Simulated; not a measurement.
# MgCl2, PBE: a self-consistent calculation at fixed positions

Program: an electronic-structure code (development build), plane waves with its own PAW datasets. The cell is a known structure type with other elements put in, then strained and with its atoms displaced. It was generated, and needn't be a real material.

## Input

Lengths are in Å, energies in eV and positions fractional. Keys for the starting density, mixing and convergence are left out.

```yaml
crystal:
  lattice:
    - [3.71711, 0.014748, -0.027416]
    - [-1.845783, 3.187914, 0.011338]
    - [-0.045561, -0.004547, 6.114971]
  atoms:
    - { symbol: Mg, position: [0.961743, 0.020383, 0.999481] }
    - { symbol: Cl, position: [0.311779, 0.621367, 0.24664] }
    - { symbol: Cl, position: [0.649524, 0.37453, 0.761741] }
kpoints:
  mp_grid: { grid: [6, 6, 3], shift: [0.0, 0.0, 0.0] }
magnetization:
  spin_polarized: false
scf:
  occupations: { method: cold, width: 0.07 }
  lower_state_search: "off"
hamiltonian:
  pseudopotentials: { kind: paw }
  xc: pbe
basis:
  ecutwfc: 420
```

## Result

- Free energy: -4088.2441 eV per cell, -1362.7480 eV per atom (its zero depends on the PAW datasets)
- Energy extrapolated to zero smearing: -4088.2441 eV per cell
- Valence electrons: 24
- k-points at the start of the run: 56
- Spin: not polarised

Electrons near each atom are the smooth valence density's integral over a sphere (radii in Å: Mg 1.40, Cl 1.28). The spheres may overlap, only waves up to 11 Å⁻¹ are summed, and the values aren't ionic charges.

| Atom | Electrons |
|---|---|
| Mg 1 | 8.87 |
| Cl 2 | 6.23 |
| Cl 3 | 6.24 |

Long-wave Fourier components of the smooth valence density, as its integral over the cell times exp(-iG·r), in electrons:

| h k l | d, Å | Re | Im |
|---|---|---|---|
| 0 0 1 | 6.114 | 9.33 | 0.00 |
| 1 0 0 | 3.224 | 3.27 | 1.27 |
| 1 -1 0 | 3.202 | 4.73 | 2.39 |
| 0 1 0 | 3.195 | 1.63 | -1.00 |
| 0 0 2 | 3.057 | -0.05 | 0.43 |
| 1 0 -1 | 2.868 | 12.2 | 2.44 |
| 1 -1 -1 | 2.851 | 0.10 | 1.63 |
| 1 0 1 | 2.836 | 0.84 | 1.11 |
| 0 1 -1 | 2.833 | 2.00 | -1.11 |
| 0 1 1 | 2.830 | 11.0 | -0.91 |
| 1 -1 1 | 2.822 | 12.5 | 3.00 |
| 1 0 -2 | 2.234 | 8.29 | 1.83 |
| 1 -1 -2 | 2.225 | 6.22 | 2.27 |
| 0 1 -2 | 2.211 | 8.41 | -0.67 |

This state isn't known to be the ground state.
